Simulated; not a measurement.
# V2Co2O8, PBEsol: a self-consistent calculation at fixed positions

Program: an electronic-structure code (development build), plane waves with its own PAW datasets. The cell is a known structure type with other elements put in, at an estimated volume. It was generated, and needn't be a real material.

## Input

Lengths are in Å, energies in eV and positions fractional. Keys for the starting density, mixing and convergence are left out.

```yaml
crystal:
  lattice:
    - [2.81657605, 4.13969321, 0.0]
    - [2.81657605, -4.13969321, 0.0]
    - [0.0, 0.0, -6.11696131]
  atoms:
    - { symbol: V, position: [0.0, 0.0, 0.0] }
    - { symbol: V, position: [0.0, 0.0, 0.5] }
    - { symbol: Co, position: [0.3599, 0.6401, 0.75] }
    - { symbol: Co, position: [0.6401, 0.3599, 0.25] }
    - { symbol: O, position: [0.2413, 0.7587, 0.9676] }
    - { symbol: O, position: [0.7587, 0.2413, 0.4676] }
    - { symbol: O, position: [0.7587, 0.2413, 0.0324] }
    - { symbol: O, position: [0.2413, 0.7587, 0.5324] }
    - { symbol: O, position: [0.2154, 0.2552, 0.75] }
    - { symbol: O, position: [0.7846, 0.7448, 0.25] }
    - { symbol: O, position: [0.2552, 0.2154, 0.25] }
    - { symbol: O, position: [0.7448, 0.7846, 0.75] }
kpoints:
  mp_grid: { grid: [4, 4, 3], shift: [0.5, 0.5, 0.5] }
magnetization:
  spin_polarized: false
scf:
  occupations: { method: fermi_dirac, width: 0.0115 }
  lower_state_search: "off"
hamiltonian:
  pseudopotentials: { kind: paw }
  xc: pbesol
basis:
  ecutwfc: 420
```

## Result

- Free energy: -20438.6021 eV per cell, -1703.2168 eV per atom (its zero depends on the PAW datasets)
- Energy extrapolated to zero smearing: -20438.5983 eV per cell
- Valence electrons: 108
- k-points at the start of the run: 12
- Spin: not polarised

Electrons near each atom are the smooth valence density's integral over a sphere (radii in Å: V 1.40, Co 1.39, O 0.95). The spheres may overlap, only waves up to 11 Å⁻¹ are summed, and the values aren't ionic charges.

| Atom | Electrons |
|---|---|
| V 1 | 12.59 |
| V 2 | 12.59 |
| Co 3 | 18.81 |
| Co 4 | 18.81 |
| O 5 | 5.63 |
| O 6 | 5.63 |
| O 7 | 5.63 |
| O 8 | 5.63 |
| O 9 | 5.64 |
| O 10 | 5.64 |
| O 11 | 5.64 |
| O 12 | 5.64 |

Long-wave Fourier components of the smooth valence density, as its integral over the cell times exp(-iG·r), in electrons:

| h k l | d, Å | Re | Im |
|---|---|---|---|
| 0 1 0 | 4.657 | 5.23 | 0.00 |
| 1 0 0 | 4.657 | 5.23 | 0.00 |
| 1 -1 0 | 4.140 | 13.6 | 0.00 |
| 0 1 1 | 3.705 | -24.6 | 0.00 |
| 0 1 -1 | 3.705 | 24.6 | 0.00 |
| 1 0 1 | 3.705 | 24.6 | 0.00 |
| 1 0 -1 | 3.705 | -24.6 | 0.00 |
| 1 -1 1 | 3.428 | -29.9 | 0.00 |
| 1 -1 -1 | 3.428 | 29.9 | 0.00 |
| 0 0 2 | 3.058 | -10.1 | 0.00 |
| 1 1 0 | 2.817 | 39.7 | 0.00 |
| 0 1 2 | 2.557 | 28.3 | 0.00 |
| 0 1 -2 | 2.557 | 28.3 | 0.00 |
| 1 0 2 | 2.557 | 28.3 | 0.00 |

This state isn't known to be the ground state.
